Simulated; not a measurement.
# In4Li2Ru2, PBE: a self-consistent calculation at fixed positions

Program: an electronic-structure code (development build), plane waves with its own PAW datasets. The cell is disordered. It was generated, and needn't be a real material.

## Input

Lengths are in Å, energies in eV and positions fractional. Keys for the starting density, mixing and convergence are left out.

```yaml
crystal:
  lattice:
    - [6.190869, 0.306646, 1.22357]
    - [1.123723, 4.137773, 0.273016]
    - [-1.120932, -0.789537, 5.089146]
  atoms:
    - { symbol: In, position: [0.774822, 0.20943, 0.949211] }
    - { symbol: In, position: [0.343614, 0.406083, 0.967023] }
    - { symbol: In, position: [0.97057, 0.605973, 0.735493] }
    - { symbol: In, position: [0.552521, 0.789958, 0.843595] }
    - { symbol: Li, position: [0.835799, 0.002637, 0.411477] }
    - { symbol: Li, position: [0.192139, 0.010015, 0.624855] }
    - { symbol: Ru, position: [0.165122, 0.0202, 0.149467] }
    - { symbol: Ru, position: [0.419114, 0.409144, 0.464936] }
kpoints:
  mp_grid: { grid: [3, 5, 4], shift: [0.0, 0.0, 0.0] }
magnetization:
  spin_polarized: false
scf:
  occupations: { method: fermi_dirac }
  lower_state_search: "off"
hamiltonian:
  pseudopotentials: { kind: paw }
  xc: pbe
basis:
  ecutwfc: 420
```

## Result

- Free energy: -34550.9185 eV per cell, -4318.8648 eV per atom (its zero depends on the PAW datasets)
- Energy extrapolated to zero smearing: -34550.8314 eV per cell
- Valence electrons: 90
- k-points at the start of the run: 31
- Spin: not polarised

Electrons near each atom are the smooth valence density's integral over a sphere (radii in Å: In 1.40, Li 1.40, Ru 1.40). The spheres may overlap, only waves up to 11 Å⁻¹ are summed, and the values aren't ionic charges.

| Atom | Electrons |
|---|---|
| In 1 | 11.99 |
| In 2 | 12.19 |
| In 3 | 11.84 |
| In 4 | 12.04 |
| Li 5 | 2.96 |
| Li 6 | 3.43 |
| Ru 7 | 15.20 |
| Ru 8 | 15.02 |

Long-wave Fourier components of the smooth valence density, as its integral over the cell times exp(-iG·r), in electrons:

| h k l | d, Å | Re | Im |
|---|---|---|---|
| 1 0 0 | 5.995 | -6.91 | -11.8 |
| 0 0 1 | 5.219 | 16.2 | 11.4 |
| 0 1 0 | 4.039 | -4.22 | -7.58 |
| 1 1 0 | 3.979 | 8.09 | 5.97 |
| 1 0 1 | 3.968 | -9.63 | 0.62 |
| 1 0 -1 | 3.906 | 15.3 | 3.61 |
| 0 1 -1 | 3.429 | 19.8 | 8.62 |
| 1 1 -1 | 3.372 | 5.90 | 2.84 |
| 0 1 1 | 3.002 | -1.58 | -13.6 |
| 2 0 0 | 2.998 | 0.98 | 7.52 |
| 1 1 1 | 2.991 | -1.20 | -21.3 |
| 1 -1 0 | 2.947 | 12.7 | -0.61 |
| 2 1 0 | 2.879 | -2.33 | -6.53 |
| 1 -1 1 | 2.693 | -11.2 | -5.08 |

This state isn't known to be the ground state.
